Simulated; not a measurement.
# Au4Lu, a composed functional: a self-consistent calculation at fixed positions

Program: an electronic-structure code (development build), plane waves with its own PAW datasets. The cell is a known structure type with other elements put in, then strained and with its atoms displaced. It was generated, and needn't be a real material.

## Input

Lengths are in Å, energies in eV and positions fractional. Keys for the starting density, mixing and convergence are left out.

```yaml
crystal:
  lattice:
    - [0.055722, 0.034133, 4.188056]
    - [3.302481, -3.111183, 2.111342]
    - [3.376473, 3.240897, -2.021963]
  atoms:
    - { symbol: Au, position: [0.370275, 0.811794, 0.623524] }
    - { symbol: Au, position: [0.192863, 0.418665, 0.738684] }
    - { symbol: Au, position: [0.572043, 0.187314, 0.378005] }
    - { symbol: Au, position: [0.821437, 0.587787, 0.149286] }
    - { symbol: Lu, position: [0.110777, 0.005425, 0.010347] }
kpoints:
  mp_grid: { grid: [3, 2, 2], shift: [0, 0, 0] }
magnetization:
  spin_polarized: false
scf:
  occupations: { method: cold, width: 0.0833 }
hamiltonian:
  pseudopotentials: { kind: paw }
  xc: { preset: r2scan0, exx: 0.325 }
basis:
  ecutwfc: 500
```

## Result

The hybrid ran on the mesh above. Its free energy and density were then corrected to a 5×4×4 mesh, by adding the change that an r2SCAN run showed between the two meshes.

- Free energy: -67377.5277 eV per cell, -13475.5055 eV per atom (its zero depends on the PAW datasets)
- Valence electrons: 101
- k-points at the start of the run: 8
- Spin: not polarised

Electrons near each atom are the smooth valence density's integral over a sphere (radii in Å: Au 1.40, Lu 1.40). The spheres may overlap, only waves up to 11 Å⁻¹ are summed, and the values aren't ionic charges.

| Atom | Electrons |
|---|---|
| Au 1 | 18.12 |
| Au 2 | 18.05 |
| Au 3 | 18.04 |
| Au 4 | 18.07 |
| Lu 5 | 23.17 |

Long-wave Fourier components of the smooth valence density, as its integral over the cell times exp(-iG·r), in electrons:

| h k l | d, Å | Re | Im |
|---|---|---|---|
| 0 0 1 | 4.706 | 6.79 | 1.71 |
| 0 1 0 | 4.524 | 6.03 | -0.15 |
| 1 1 0 | 3.589 | -1.30 | -9.99 |
| 1 0 0 | 3.526 | 3.67 | -16.4 |
| 1 0 -1 | 3.505 | 0.31 | -2.30 |
| 1 1 -1 | 3.475 | 0.96 | -19.4 |
| 0 1 1 | 3.337 | 0.49 | 0.30 |
| 0 1 -1 | 3.191 | 10.2 | 7.18 |
| 1 1 1 | 2.478 | 5.57 | -13.4 |
| 1 0 1 | 2.427 | 46.8 | -1.37 |
| 1 2 0 | 2.407 | 47.0 | -8.38 |
| 1 0 -2 | 2.406 | 11.8 | 4.51 |
| 1 -1 -1 | 2.372 | 46.2 | -11.6 |
| 1 1 -2 | 2.368 | 42.5 | -17.4 |

This state isn't known to be the ground state.
